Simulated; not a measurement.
# Cr2O8V2, a composed functional +U: a self-consistent calculation at fixed positions

Program: an electronic-structure code (development build), plane waves with its own PAW datasets. The cell matches entry 1537316 of the Crystallography Open Database, at 1.000 times its volume per atom.

## Input

Lengths are in Å, energies in eV and positions fractional. Keys for the starting density, mixing and convergence are left out.

```yaml
crystal:
  lattice:
    - [2.784, 4.104, 0.0]
    - [2.784, -4.104, 0.0]
    - [0.0, 0.0, -5.977]
  atoms:
    - { symbol: Cr, position: [0.0, 0.0, 0.0], spin: 3.0 }
    - { symbol: Cr, position: [0.0, 0.0, 0.5], spin: -3.0 }
    - { symbol: O, position: [0.241, 0.759, 0.974], spin: 0.0 }
    - { symbol: O, position: [0.759, 0.241, 0.474], spin: 0.0 }
    - { symbol: O, position: [0.759, 0.241, 0.026], spin: 0.0 }
    - { symbol: O, position: [0.241, 0.759, 0.526], spin: 0.0 }
    - { symbol: O, position: [0.726, 0.776, 0.75], spin: 0.0 }
    - { symbol: O, position: [0.274, 0.224, 0.25], spin: 0.0 }
    - { symbol: O, position: [0.776, 0.726, 0.25], spin: 0.0 }
    - { symbol: O, position: [0.224, 0.274, 0.75], spin: 0.0 }
    - { symbol: V, position: [0.355, 0.645, 0.75], spin: 2.0 }
    - { symbol: V, position: [0.645, 0.355, 0.25], spin: -2.0 }
kpoints:
  mp_grid: { grid: [4, 4, 3], shift: [0.5, 0.5, 0.5] }
magnetization:
  spin_polarized: true
scf:
  occupations: { method: fermi_dirac, width: 0.0141 }
hamiltonian:
  pseudopotentials: { kind: paw }
  xc: { exchange: { pbe: 0.82, slater: 0.18 }, correlation: lda }
  hubbard:
    projectors: atomic
    sites:
      - { species: Cr, l: d, u_eff: 4.01 }
      - { species: V, l: d, u_eff: 2.46 }
basis:
  ecutwfc: 420
```

## Result

- Free energy: -17191.0972 eV per cell, -1432.5914 eV per atom (its zero depends on the PAW datasets)
- Energy extrapolated to zero smearing: -17191.0972 eV per cell
- Valence electrons: 102
- k-points at the start of the run: 16
- Spin: collinear
- Total spin moment of the cell: about 0.0 μB

Electrons near each atom are the smooth valence density's integral over a sphere (radii in Å: Cr 1.40, O 0.95, V 1.40). The spheres may overlap, only waves up to 11 Å⁻¹ are summed, and the values aren't ionic charges. The spin moments are the program's own, from other spheres that don't overlap.

| Atom | Electrons | Spin moment, μB |
|---|---|---|
| Cr 1 | 13.68 | 2.49 |
| Cr 2 | 13.68 | -2.49 |
| O 3 | 5.80 | -0.04 |
| O 4 | 5.80 | 0.04 |
| O 5 | 5.80 | -0.04 |
| O 6 | 5.80 | 0.04 |
| O 7 | 5.81 | 0.00 |
| O 8 | 5.81 | 0.00 |
| O 9 | 5.81 | 0.00 |
| O 10 | 5.81 | 0.00 |
| V 11 | 15.41 | 0.00 |
| V 12 | 15.41 | 0.00 |

Long-wave Fourier components of the smooth valence density, as its integral over the cell times exp(-iG·r), in electrons:

| h k l | d, Å | Re | Im |
|---|---|---|---|
| 0 1 0 | 4.608 | 11.4 | 0.00 |
| 1 0 0 | 4.608 | 11.4 | 0.00 |
| 1 -1 0 | 4.104 | 15.7 | 0.00 |
| 0 1 1 | 3.649 | -17.7 | 0.00 |
| 0 1 -1 | 3.649 | 17.7 | 0.00 |
| 1 0 1 | 3.649 | 17.7 | 0.00 |
| 1 0 -1 | 3.649 | -17.7 | 0.00 |
| 1 -1 1 | 3.383 | -22.6 | 0.00 |
| 1 -1 -1 | 3.383 | 22.6 | 0.00 |
| 0 0 2 | 2.989 | 0.96 | 0.00 |
| 1 1 0 | 2.784 | 33.0 | 0.00 |
| 0 1 2 | 2.507 | 25.9 | 0.00 |
| 0 1 -2 | 2.507 | 25.9 | 0.00 |
| 1 0 2 | 2.507 | 25.9 | 0.00 |

This state isn't known to be the ground state.
